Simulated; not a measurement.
# Nb2H2, r2SCAN: a self-consistent calculation at fixed positions

Program: an electronic-structure code (development build), plane waves with its own PAW datasets. The cell is a known structure type with other elements put in, at an estimated volume. It was generated, and needn't be a real material.

## Input

Lengths are in Å, energies in eV and positions fractional. Keys for the starting density, mixing and convergence are left out.

```yaml
crystal:
  lattice:
    - [0.0, 2.918594, 0.0]
    - [2.918594, 0.0, 0.0]
    - [1.459297, 1.459297, -4.994526]
  atoms:
    - { symbol: Nb, position: [0.0, 0.0, 0.0] }
    - { symbol: Nb, position: [0.75, 0.25, 0.5] }
    - { symbol: H, position: [0.5, 0.5, 0.0] }
    - { symbol: H, position: [0.25, 0.75, 0.5] }
kpoints:
  mp_grid: { grid: [6, 6, 4], shift: [0.5, 0.5, 0.5] }
magnetization:
  spin_polarized: false
scf:
  occupations: { method: fermi_dirac }
  lower_state_search: "off"
hamiltonian:
  pseudopotentials: { kind: paw }
  xc: r2scan
basis:
  ecutwfc: 500
```

## Result

- Free energy: -9157.9544 eV per cell, -2289.4886 eV per atom (its zero depends on the PAW datasets)
- Energy extrapolated to zero smearing: -9157.9232 eV per cell
- Valence electrons: 28
- k-points at the start of the run: 42
- Spin: not polarised

Electrons near each atom are the smooth valence density's integral over a sphere (radii in Å: Nb 1.40, H 0.66). The spheres may overlap, only waves up to 11 Å⁻¹ are summed, and the values aren't ionic charges.

| Atom | Electrons |
|---|---|
| Nb 1 | 11.52 |
| Nb 2 | 11.52 |
| H 3 | 0.70 |
| H 4 | 0.70 |

Long-wave Fourier components of the smooth valence density, as its integral over the cell times exp(-iG·r), in electrons:

| h k l | d, Å | Re | Im |
|---|---|---|---|
| 0 1 0 | 2.801 | 5.67 | -5.67 |
| 0 1 1 | 2.801 | 5.67 | 5.67 |
| 1 0 0 | 2.801 | 5.67 | 5.67 |
| 1 0 1 | 2.801 | 5.67 | -5.67 |
| 0 0 2 | 2.497 | 11.8 | 0.00 |
| 0 1 2 | 2.195 | 3.80 | -3.80 |
| 0 1 -1 | 2.195 | 3.80 | 3.80 |
| 1 0 2 | 2.195 | 3.80 | 3.80 |
| 1 0 -1 | 2.195 | 3.80 | -3.80 |
| 1 1 0 | 1.907 | 7.48 | 0.00 |
| 1 1 2 | 1.907 | 7.48 | 0.00 |
| 1 -1 1 | 1.907 | 7.48 | 0.00 |
| 1 -1 -1 | 1.907 | 7.48 | 0.00 |
| 0 1 3 | 1.649 | 2.14 | 2.14 |

This state isn't known to be the ground state.
